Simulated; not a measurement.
# FeNi2S4, r2SCAN: a self-consistent calculation at fixed positions

Program: an electronic-structure code (development build), plane waves with its own PAW datasets. The cell is a known structure type with other elements put in, at an estimated volume. It was generated, and needn't be a real material.

## Input

Lengths are in Å, energies in eV and positions fractional. Keys for the starting density, mixing and convergence are left out.

```yaml
crystal:
  lattice:
    - [3.48092064, 0.0, 0.0]
    - [-1.74046081, 3.01456921, 0.0]
    - [0.0, 0.0, 11.48494328]
  atoms:
    - { symbol: Fe, position: [0.0, 0.0, 0.5] }
    - { symbol: Ni, position: [0.3333, 0.6667, 0.2092] }
    - { symbol: Ni, position: [0.6667, 0.3333, 0.7908] }
    - { symbol: S, position: [0.3333, 0.6667, 0.8694] }
    - { symbol: S, position: [0.6667, 0.3333, 0.1306] }
    - { symbol: S, position: [0.3333, 0.6667, 0.3927] }
    - { symbol: S, position: [0.6667, 0.3333, 0.6073] }
kpoints:
  mp_grid: { grid: [6, 6, 2], shift: [0.0, 0.0, 0.5] }
magnetization:
  spin_polarized: true
scf:
  occupations: { method: fermi_dirac }
hamiltonian:
  pseudopotentials: { kind: paw }
  xc: r2scan
total_charge: -1
basis:
  ecutwfc: 500
```

## Result

- Free energy: -19793.2645 eV per cell, -2827.6092 eV per atom (its zero depends on the PAW datasets)
- Energy extrapolated to zero smearing: -19793.1864 eV per cell
- Valence electrons: 77
- k-points at the start of the run: 36 (the crystal's symmetry wasn't imposed)
- Spin: collinear
- Total spin moment of the cell: about 0.6 μB

Electrons near each atom are the smooth valence density's integral over a sphere (radii in Å: Fe 1.40, Ni 1.38, S 1.32). The spheres may overlap, only waves up to 11 Å⁻¹ are summed, and the values aren't ionic charges. The spin moments are the program's own, from other spheres that don't overlap.

| Atom | Electrons | Spin moment, μB |
|---|---|---|
| Fe 1 | 15.84 | 2.63 |
| Ni 2 | 18.11 | -0.73 |
| Ni 3 | 18.11 | -0.73 |
| S 4 | 5.52 | -0.17 |
| S 5 | 5.52 | -0.17 |
| S 6 | 5.66 | -0.02 |
| S 7 | 5.66 | -0.02 |

Long-wave Fourier components of the smooth valence density, as its integral over the cell times exp(-iG·r), in electrons:

| h k l | d, Å | Re | Im |
|---|---|---|---|
| 0 0 1 | 11.485 | -7.72 | 0.00 |
| 0 0 2 | 5.742 | -12.9 | 0.00 |
| 0 0 3 | 3.828 | -36.0 | 0.00 |
| 0 1 0 | 3.015 | -7.47 | 0.00 |
| 1 -1 0 | 3.015 | -7.51 | 0.00 |
| 1 0 0 | 3.015 | -7.49 | 0.00 |
| 0 1 1 | 2.916 | 7.59 | 0.00 |
| 0 1 -1 | 2.916 | -36.3 | 0.00 |
| 1 -1 1 | 2.916 | 7.62 | 0.00 |
| 1 -1 -1 | 2.916 | -36.3 | 0.00 |
| 1 0 1 | 2.916 | -36.3 | 0.00 |
| 1 0 -1 | 2.916 | 7.63 | 0.00 |
| 0 0 4 | 2.871 | 15.8 | 0.00 |
| 0 1 2 | 2.669 | 25.2 | 0.00 |

This state isn't known to be the ground state.
